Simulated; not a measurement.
# Bi2Fe2O6, r2SCAN: a self-consistent calculation at fixed positions

Program: an electronic-structure code (development build), plane waves with its own PAW datasets. The cell matches entry 2102911 of the Crystallography Open Database, at 1.045 times its volume per atom.

## Input

Lengths are in Å, energies in eV and positions fractional. Keys for the starting density, mixing and convergence are left out.

```yaml
crystal:
  lattice:
    - [2.836232, 4.912497, 0.0]
    - [-2.836232, 4.912497, 0.0]
    - [-2.836232, 1.637496, 4.704996]
  atoms:
    - { symbol: Bi, position: [0.0, 0.0, 0.0] }
    - { symbol: Bi, position: [0.5, 0.0, 0.5] }
    - { symbol: Fe, position: [0.22084, 0.55832, 0.66252] }
    - { symbol: Fe, position: [0.72084, 0.55832, 0.16252] }
    - { symbol: O, position: [0.40019, 0.66452, 0.85837] }
    - { symbol: O, position: [0.93529, 0.54182, 0.85837] }
    - { symbol: O, position: [0.52289, 0.07692, 0.85837] }
    - { symbol: O, position: [0.43529, 0.66452, 0.35837] }
    - { symbol: O, position: [0.02289, 0.54182, 0.35837] }
    - { symbol: O, position: [0.90019, 0.07692, 0.35837] }
kpoints:
  mp_grid: { grid: [4, 5, 4], shift: [0.5, 0.5, 0.5] }
magnetization:
  spin_polarized: false
scf:
  occupations: { method: gaussian, width: 0.1629 }
  lower_state_search: "off"
hamiltonian:
  pseudopotentials: { kind: paw }
  xc: r2scan
basis:
  ecutwfc: 500
```

## Result

- Free energy: -37200.1808 eV per cell, -3720.0181 eV per atom (its zero depends on the PAW datasets)
- Energy extrapolated to zero smearing: -37200.1134 eV per cell
- Valence electrons: 98
- k-points at the start of the run: 40
- Spin: not polarised

Electrons near each atom are the smooth valence density's integral over a sphere (radii in Å: Bi 1.40, Fe 1.40, O 0.95). The spheres may overlap, only waves up to 11 Å⁻¹ are summed, and the values aren't ionic charges.

| Atom | Electrons |
|---|---|
| Bi 1 | 12.53 |
| Bi 2 | 12.53 |
| Fe 3 | 15.84 |
| Fe 4 | 15.84 |
| O 5 | 5.63 |
| O 6 | 5.63 |
| O 7 | 5.63 |
| O 8 | 5.63 |
| O 9 | 5.63 |
| O 10 | 5.63 |

Long-wave Fourier components of the smooth valence density, as its integral over the cell times exp(-iG·r), in electrons:

| h k l | d, Å | Re | Im |
|---|---|---|---|
| 0 1 0 | 4.032 | -10.2 | 15.9 |
| 1 0 -1 | 4.032 | -10.2 | 15.9 |
| 1 1 1 | 4.032 | -10.2 | -15.9 |
| 0 1 2 | 2.866 | 26.8 | 8.59 |
| 1 0 1 | 2.866 | 26.8 | 8.59 |
| 1 1 -1 | 2.866 | 26.8 | -8.59 |
| 1 2 1 | 2.836 | 27.0 | 0.00 |
| 1 -1 -1 | 2.836 | 27.0 | 0.00 |
| 2 1 0 | 2.836 | 27.0 | 0.00 |
| 1 2 0 | 2.429 | 8.53 | 6.83 |
| 1 2 2 | 2.429 | -8.53 | 6.83 |
| 1 -1 0 | 2.429 | -8.53 | 6.83 |
| 1 -1 -2 | 2.429 | 8.53 | 6.83 |
| 2 1 1 | 2.429 | 8.53 | -6.83 |

This state isn't known to be the ground state.
